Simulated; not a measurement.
# TbS2Cd, PBE: a self-consistent calculation at fixed positions

Program: an electronic-structure code (development build), plane waves with its own PAW datasets. The cell is a known structure type with other elements put in, then strained and with its atoms displaced. It was generated, and needn't be a real material.

## Input

Lengths are in Å, energies in eV and positions fractional. Keys for the starting density, mixing and convergence are left out.

```yaml
crystal:
  lattice:
    - [1.789464, 3.188796, 0.014857]
    - [-1.890101, 3.246899, -0.006589]
    - [-1.816478, 1.110585, 7.367556]
  atoms:
    - { symbol: Tb, position: [0.47873, 0.003941, 0.509328] }
    - { symbol: S, position: [0.199041, 0.560873, 0.69169] }
    - { symbol: S, position: [0.776482, 0.4607, 0.314533] }
    - { symbol: Cd, position: [0.983882, 0.010282, 0.01682] }
kpoints:
  mp_grid: { grid: [6, 6, 3], shift: [0.5, 0.0, 0.0] }
magnetization:
  spin_polarized: false
scf:
  occupations: { method: fermi_dirac }
  lower_state_search: "off"
hamiltonian:
  pseudopotentials: { kind: paw }
  xc: pbe
basis:
  ecutwfc: 420
```

## Result

- Free energy: -20001.0466 eV per cell, -5000.2616 eV per atom (its zero depends on the PAW datasets)
- Energy extrapolated to zero smearing: -20000.6954 eV per cell
- Valence electrons: 51
- k-points at the start of the run: 54
- Spin: not polarised

Electrons near each atom are the smooth valence density's integral over a sphere (radii in Å: Tb 1.40, S 1.32, Cd 1.40). The spheres may overlap, only waves up to 11 Å⁻¹ are summed, and the values aren't ionic charges.

| Atom | Electrons |
|---|---|
| Tb 1 | 17.25 |
| S 2 | 5.49 |
| S 3 | 5.45 |
| Cd 4 | 18.49 |

Long-wave Fourier components of the smooth valence density, as its integral over the cell times exp(-iG·r), in electrons:

| h k l | d, Å | Re | Im |
|---|---|---|---|
| 0 0 1 | 7.377 | -2.76 | -0.86 |
| 0 0 2 | 3.688 | 23.0 | -4.55 |
| 0 1 1 | 3.199 | 2.07 | -1.40 |
| 1 1 0 | 3.182 | 2.30 | -0.80 |
| 1 0 0 | 3.124 | 3.25 | -0.11 |
| 0 1 0 | 3.114 | 20.3 | -0.81 |
| 1 1 1 | 3.091 | 20.2 | -0.29 |
| 1 0 -1 | 3.021 | 19.4 | 4.51 |
| 0 1 2 | 2.784 | 27.2 | -5.46 |
| 1 1 -1 | 2.777 | 27.5 | 3.73 |
| 1 0 1 | 2.751 | 27.0 | 0.97 |
| 0 1 -1 | 2.624 | 4.46 | 0.02 |
| 1 1 2 | 2.606 | 4.23 | -2.11 |
| 1 0 -2 | 2.553 | 3.47 | 1.37 |

This state isn't known to be the ground state.
